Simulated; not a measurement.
# Sn2Hf2Pd2, PBE: a self-consistent calculation at fixed positions

Program: an electronic-structure code (development build), plane waves with its own PAW datasets. The cell is strained, with displaced atoms. It was generated, and needn't be a real material.

## Input

Lengths are in Å, energies in eV and positions fractional. Keys for the starting density, mixing and convergence are left out.

```yaml
crystal:
  lattice:
    - [-3.124542, 6.23484, 3.095244]
    - [3.106078, -0.012595, 3.101969]
    - [3.101783, 3.110191, -0.0083]
  atoms:
    - { symbol: Sn, position: [0.257112, 0.758457, 0.459709] }
    - { symbol: Sn, position: [0.742446, 0.23339, 0.518342] }
    - { symbol: Hf, position: [0.017576, 0.97257, 0.006225] }
    - { symbol: Hf, position: [0.501524, 0.49325, 0.972584] }
    - { symbol: Pd, position: [0.129921, 0.364827, 0.288165] }
    - { symbol: Pd, position: [0.627754, 0.916705, 0.243371] }
kpoints:
  mp_grid: { grid: [3, 5, 5], shift: [0.5, 0.5, 0.5] }
magnetization:
  spin_polarized: false
scf:
  occupations: { method: fermi_dirac }
  lower_state_search: "off"
hamiltonian:
  pseudopotentials: { kind: paw }
  xc: pbe
basis:
  ecutwfc: 420
```

## Result

- Free energy: -57439.8931 eV per cell, -9573.3155 eV per atom (its zero depends on the PAW datasets)
- Energy extrapolated to zero smearing: -57439.8883 eV per cell
- Valence electrons: 116
- k-points at the start of the run: 38
- Spin: not polarised

Electrons near each atom are the smooth valence density's integral over a sphere (radii in Å: Sn 1.40, Hf 1.40, Pd 1.40). The spheres may overlap, only waves up to 11 Å⁻¹ are summed, and the values aren't ionic charges.

| Atom | Electrons |
|---|---|
| Sn 1 | 12.61 |
| Sn 2 | 12.55 |
| Hf 3 | 24.01 |
| Hf 4 | 24.07 |
| Pd 5 | 17.80 |
| Pd 6 | 17.78 |

Long-wave Fourier components of the smooth valence density, as the integral over the cell of the density times exp(-iG·r), in electrons:

| h k l | d, Å | Re | Im |
|---|---|---|---|
| 1 0 0 | 7.187 | -1.47 | -2.55 |
| 1 0 1 | 3.757 | -5.08 | -3.17 |
| 0 1 0 | 3.750 | 4.01 | -0.82 |
| 0 1 1 | 3.742 | 1.78 | -1.74 |
| 1 -1 0 | 3.599 | 16.9 | 20.0 |
| 2 0 0 | 3.594 | 18.1 | -31.0 |
| 0 0 1 | 3.592 | 17.2 | -24.7 |
| 1 1 1 | 3.579 | 25.3 | 28.3 |
| 2 0 1 | 3.117 | 28.1 | 2.83 |
| 1 -1 -1 | 3.108 | 27.5 | -13.9 |
| 1 1 0 | 3.104 | 28.7 | 5.04 |
| 2 -1 0 | 2.863 | 1.89 | -8.07 |
| 1 0 -1 | 2.853 | 1.55 | 3.56 |
| 2 1 1 | 2.847 | -0.07 | -4.61 |

This state isn't known to be the ground state.
